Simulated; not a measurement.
# NiV2Se4, PBE with spin-orbit coupling: a self-consistent calculation at fixed positions

Program: an electronic-structure code (development build), plane waves with its own PAW datasets. The cell is strained, with displaced atoms. It was generated, and needn't be a real material.

## Input

Lengths are in Å, energies in eV and positions fractional. Keys for the starting density, mixing and convergence are left out.

```yaml
crystal:
  lattice:
    - [0.003294, 3.311715, -0.001768]
    - [6.291975, -1.649658, 0.001492]
    - [2.69349, 0.005474, -5.430907]
  atoms:
    - { symbol: Ni, position: [0.014155, 0.000956, 0.995764] }
    - { symbol: V, position: [0.766974, 0.488757, 0.29631] }
    - { symbol: V, position: [0.241101, 0.501302, 0.707884] }
    - { symbol: Se, position: [0.638829, 0.27107, 0.026793] }
    - { symbol: Se, position: [0.390655, 0.737496, 0.966384] }
    - { symbol: Se, position: [0.081689, 0.197549, 0.546267] }
    - { symbol: Se, position: [0.854427, 0.786372, 0.438265] }
kpoints:
  mp_grid: { grid: [6, 3, 4], shift: [0.0, 0.5, 0.5] }
magnetization:
  noncollinear: true
  spin_orbit: true
scf:
  occupations: { method: fermi_dirac }
hamiltonian:
  pseudopotentials: { kind: paw_fr }
  xc: pbe
basis:
  ecutwfc: 420
```

## Result

- Free energy: -33545.8066 eV per cell, -4792.2581 eV per atom (its zero depends on the PAW datasets)
- Energy extrapolated to zero smearing: -33545.7088 eV per cell
- Valence electrons: 108
- k-points at the start of the run: 36
- Spin: spinor wavefunctions, with every site's spin moment under 0.01 μB

Electrons near each atom are the smooth valence density's integral over a sphere (radii in Å: Ni 1.38, V 1.40, Se 1.40). The spheres may overlap, only waves up to 11 Å⁻¹ are summed, and the values aren't ionic charges.

| Atom | Electrons |
|---|---|
| Ni 1 | 17.94 |
| V 2 | 12.51 |
| V 3 | 12.47 |
| Se 4 | 15.29 |
| Se 5 | 15.25 |
| Se 6 | 15.24 |
| Se 7 | 15.29 |

Long-wave Fourier components of the smooth valence density, as its integral over the cell times exp(-iG·r), in electrons:

| h k l | d, Å | Re | Im |
|---|---|---|---|
| 0 1 0 | 5.638 | -1.21 | -0.33 |
| 0 0 1 | 5.431 | 11.3 | -0.17 |
| 0 1 1 | 5.246 | 15.0 | 0.64 |
| 0 1 -1 | 3.255 | 8.30 | -0.34 |
| 1 0 0 | 3.179 | 16.0 | 3.59 |
| 1 -1 0 | 3.176 | 16.4 | 2.69 |
| 0 2 1 | 3.136 | 11.5 | 3.95 |
| 0 1 2 | 3.028 | 9.61 | -0.71 |
| 1 0 1 | 2.908 | 6.40 | -3.17 |
| 1 -1 -1 | 2.903 | 6.65 | -2.60 |
| 0 2 0 | 2.819 | -9.01 | 0.15 |
| 0 0 2 | 2.716 | 34.4 | 3.40 |
| 0 2 2 | 2.623 | -36.2 | -3.63 |
| 1 -1 1 | 2.605 | -34.7 | -2.85 |

This state isn't known to be the ground state.
